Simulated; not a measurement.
# S8SnMo6, a composed functional: a self-consistent calculation at fixed positions

Program: an electronic-structure code (development build), plane waves with its own PAW datasets. The cell is a slab in vacuum. It was generated, and needn't be a real material.

## Input

Lengths are in Å, energies in eV and positions fractional. Keys for the starting density, mixing and convergence are left out.

```yaml
crystal:
  lattice:
    - [6.298241, 0.0, 0.0]
    - [0.042739, 6.29843, 0.0]
    - [0.0, 0.0, 22.43042536]
  atoms:
    - { symbol: S, position: [0.395139, 0.1158, 0.42429494] }
    - { symbol: S, position: [0.746841, 0.3974, 0.53721605] }
    - { symbol: S, position: [0.139657, 0.777781, 0.59795679] }
    - { symbol: S, position: [0.630204, 0.881269, 0.5666119] }
    - { symbol: S, position: [0.270341, 0.631542, 0.46678705] }
    - { symbol: S, position: [0.881744, 0.268263, 0.39311618] }
    - { symbol: S, position: [0.242533, 0.253074, 0.56028418] }
    - { symbol: S, position: [0.752239, 0.759722, 0.43019488] }
    - { symbol: Sn, position: [0.016544, 0.009025, 0.5101288] }
    - { symbol: Mo, position: [0.206724, 0.4153, 0.37894957] }
    - { symbol: Mo, position: [0.583029, 0.248032, 0.61927286] }
    - { symbol: Mo, position: [0.397113, 0.563713, 0.5550096] }
    - { symbol: Mo, position: [0.790187, 0.624301, 0.62105043] }
    - { symbol: Mo, position: [0.44139, 0.777352, 0.38267619] }
    - { symbol: Mo, position: [0.572162, 0.452647, 0.43617966] }
kpoints:
  mp_grid: { grid: [3, 3, 1], shift: [0.5, 0.5, 0.0] }
magnetization:
  spin_polarized: false
scf:
  occupations: { method: cold, width: 0.2164 }
  lower_state_search: "off"
hamiltonian:
  pseudopotentials: { kind: paw }
  xc: { exchange: { pbe: 0.38, slater: 0.62 }, correlation: pbesol }
efield:
  axis: 3
  dipole_correction: true
basis:
  ecutwfc: 420
```

## Result

- Free energy: -42084.8523 eV per cell, -2805.6568 eV per atom (its zero depends on the PAW datasets)
- Energy extrapolated to zero smearing: -42084.8532 eV per cell
- Valence electrons: 146
- k-points at the start of the run: 5
- Spin: not polarised

Electrons near each atom are the smooth valence density's integral over a sphere (radii in Å: S 1.32, Sn 1.40, Mo 1.40). The spheres may overlap, only waves up to 11 Å⁻¹ are summed, and the values aren't ionic charges.

| Atom | Electrons |
|---|---|
| S 1 | 5.46 |
| S 2 | 5.57 |
| S 3 | 5.44 |
| S 4 | 5.45 |
| S 5 | 5.85 |
| S 6 | 5.37 |
| S 7 | 5.57 |
| S 8 | 5.52 |
| Sn 9 | 12.21 |
| Mo 10 | 12.71 |
| Mo 11 | 12.60 |
| Mo 12 | 13.25 |
| Mo 13 | 12.70 |
| Mo 14 | 12.94 |
| Mo 15 | 13.13 |

Long-wave Fourier components of the smooth valence density, as the integral over the cell of the density times exp(-iG·r), in electrons:

| h k l | d, Å | Re | Im |
|---|---|---|---|
| 0 0 1 | 22.430 | -122 | -0.47 |
| 0 0 2 | 11.215 | 64.6 | 0.16 |
| 0 0 3 | 7.477 | -2.12 | 1.29 |
| 0 1 0 | 6.298 | -26.9 | 3.33 |
| 1 0 0 | 6.298 | -24.7 | -1.32 |
| 0 1 1 | 6.064 | 20.7 | -1.23 |
| 0 1 -1 | 6.064 | 21.2 | -4.62 |
| 1 0 1 | 6.064 | 5.03 | 4.02 |
| 1 0 -1 | 6.064 | 34.5 | -0.14 |
| 0 0 4 | 5.608 | -37.5 | -3.67 |
| 0 1 2 | 5.492 | -5.81 | -0.96 |
| 0 1 -2 | 5.492 | -7.36 | 4.69 |
| 1 0 2 | 5.492 | 11.8 | -7.25 |
| 1 0 -2 | 5.492 | -26.4 | 0.56 |

This state isn't known to be the ground state.
